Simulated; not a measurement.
# Pb2Cs4Au7, r2SCAN: a self-consistent calculation at fixed positions

Program: an electronic-structure code (development build), plane waves with its own PAW datasets. The cell is a known structure type with other elements put in, at an estimated volume. It was generated, and needn't be a real material.

## Input

Lengths are in Å, energies in eV and positions fractional. Keys for the starting density, mixing and convergence are left out.

```yaml
crystal:
  lattice:
    - [6.878262, 0.0, 0.0]
    - [-3.439131, 5.956751, 0.0]
    - [-3.439131, 1.985584, 9.806828]
  atoms:
    - { symbol: Pb, position: [0.4507, 0.5493, 0.3521] }
    - { symbol: Pb, position: [0.5493, 0.4507, 0.6479] }
    - { symbol: Cs, position: [0.8122, 0.1878, 0.4366] }
    - { symbol: Cs, position: [0.1878, 0.8122, 0.5634] }
    - { symbol: Au, position: [0.0, 0.0, 0.0] }
    - { symbol: Au, position: [0.7867, 0.2133, 0.7688] }
    - { symbol: Au, position: [0.7867, 0.8046, 0.7688] }
    - { symbol: Au, position: [0.1954, 0.2133, 0.7688] }
    - { symbol: Au, position: [0.2133, 0.7867, 0.2312] }
    - { symbol: Au, position: [0.8046, 0.7867, 0.2312] }
    - { symbol: Au, position: [0.2133, 0.1954, 0.2312] }
    - { symbol: Cs, position: [0.6848, 0.3152, 0.0544] }
    - { symbol: Cs, position: [0.3152, 0.6848, 0.9456] }
kpoints:
  mp_grid: { grid: [3, 3, 2], shift: [0.5, 0.5, 0.5] }
magnetization:
  spin_polarized: false
scf:
  occupations: { method: fermi_dirac, width: 0.0146 }
  lower_state_search: "off"
hamiltonian:
  pseudopotentials: { kind: paw }
  xc: r2scan
basis:
  ecutwfc: 500
```

## Result

- Free energy: -138734.2565 eV per cell, -10671.8659 eV per atom (its zero depends on the PAW datasets)
- Energy extrapolated to zero smearing: -138734.2533 eV per cell
- Valence electrons: 197
- k-points at the start of the run: 6
- Spin: not polarised

Electrons near each atom are the smooth valence density's integral over a sphere (radii in Å: Pb 1.40, Cs 1.40, Au 1.40). The spheres may overlap, only waves up to 11 Å⁻¹ are summed, and the values aren't ionic charges.

| Atom | Electrons |
|---|---|
| Pb 1 | 12.27 |
| Pb 2 | 12.27 |
| Cs 3 | 6.69 |
| Cs 4 | 6.69 |
| Au 5 | 17.88 |
| Au 6 | 17.91 |
| Au 7 | 17.91 |
| Au 8 | 17.91 |
| Au 9 | 17.91 |
| Au 10 | 17.91 |
| Au 11 | 17.91 |
| Cs 12 | 6.69 |
| Cs 13 | 6.69 |

Long-wave Fourier components of the smooth valence density, as its integral over the cell times exp(-iG·r), in electrons:

| h k l | d, Å | Re | Im |
|---|---|---|---|
| 0 0 1 | 9.807 | 15.6 | 0.00 |
| 0 1 0 | 5.838 | 20.5 | 0.00 |
| 1 0 0 | 5.838 | 20.5 | 0.00 |
| 1 -1 -1 | 5.838 | 20.5 | 0.00 |
| 0 1 1 | 5.521 | 53.4 | 0.00 |
| 1 0 -1 | 5.521 | 53.4 | 0.00 |
| 1 -1 0 | 5.521 | 53.5 | 0.00 |
| 0 0 2 | 4.903 | -65.7 | 0.00 |
| 0 1 -1 | 4.629 | -6.30 | 0.00 |
| 1 0 1 | 4.629 | -6.30 | 0.00 |
| 1 -1 -2 | 4.629 | -6.33 | 0.00 |
| 0 1 2 | 4.186 | -1.10 | 0.00 |
| 1 -1 1 | 4.186 | -1.10 | 0.00 |
| 1 0 -2 | 4.186 | -1.10 | 0.00 |

This state isn't known to be the ground state.
